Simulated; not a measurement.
# LuZn, PBE0: a self-consistent calculation at fixed positions

Program: an electronic-structure code (development build), plane waves with its own PAW datasets. The cell matches entry 1523860 of the Crystallography Open Database, at 0.982 times its volume per atom.

## Input

Lengths are in Å, energies in eV and positions fractional. Keys for the starting density, mixing and convergence are left out.

```yaml
crystal:
  lattice:
    - [3.470082, 0.0, 0.0]
    - [0.0, 3.470082, 0.0]
    - [0.0, 0.0, 3.470082]
  atoms:
    - { symbol: Lu, position: [0.0, 0.0, 0.0] }
    - { symbol: Zn, position: [0.5, 0.5, 0.5] }
kpoints:
  mp_grid: { grid: [3, 3, 3], shift: [0, 0, 0] }
magnetization:
  spin_polarized: false
scf:
  occupations: { method: fermi_dirac }
hamiltonian:
  pseudopotentials: { kind: paw }
  xc: pbe0
basis:
  ecutwfc: 420
```

## Result

The hybrid ran on the mesh above. Its free energy and density were then corrected to a 5×5×5 mesh, by adding the change that a PBE run showed between the two meshes.

- Free energy: -18049.5486 eV per cell, -9024.7743 eV per atom (its zero depends on the PAW datasets)
- Valence electrons: 37
- k-points at the start of the run: 4
- Spin: not polarised

Electrons near each atom are the smooth valence density's integral over a sphere (radii in Å: Lu 1.40, Zn 1.40). The spheres may overlap, only waves up to 11 Å⁻¹ are summed, and the values aren't ionic charges.

| Atom | Electrons |
|---|---|
| Lu 1 | 22.82 |
| Zn 2 | 11.30 |

Long-wave Fourier components of the smooth valence density, as its integral over the cell times exp(-iG·r), in electrons:

| h k l | d, Å | Re | Im |
|---|---|---|---|
| 0 0 1 | 3.470 | 9.37 | 0.00 |
| 0 1 0 | 3.470 | 9.37 | 0.00 |
| 1 0 0 | 3.470 | 9.37 | 0.00 |
| 0 1 1 | 2.454 | 22.4 | 0.00 |
| 0 1 -1 | 2.454 | 22.4 | 0.00 |
| 1 0 1 | 2.454 | 22.4 | 0.00 |
| 1 0 -1 | 2.454 | 22.4 | 0.00 |
| 1 1 0 | 2.454 | 22.4 | 0.00 |
| 1 -1 0 | 2.454 | 22.4 | 0.00 |
| 1 1 1 | 2.003 | 6.32 | 0.00 |
| 1 1 -1 | 2.003 | 6.32 | 0.00 |
| 1 -1 1 | 2.003 | 6.32 | 0.00 |
| 1 -1 -1 | 2.003 | 6.32 | 0.00 |
| 0 0 2 | 1.735 | 16.3 | 0.00 |

A later search on this cell and these settings reached a state 15 meV per atom lower, so the state above isn't the ground state.
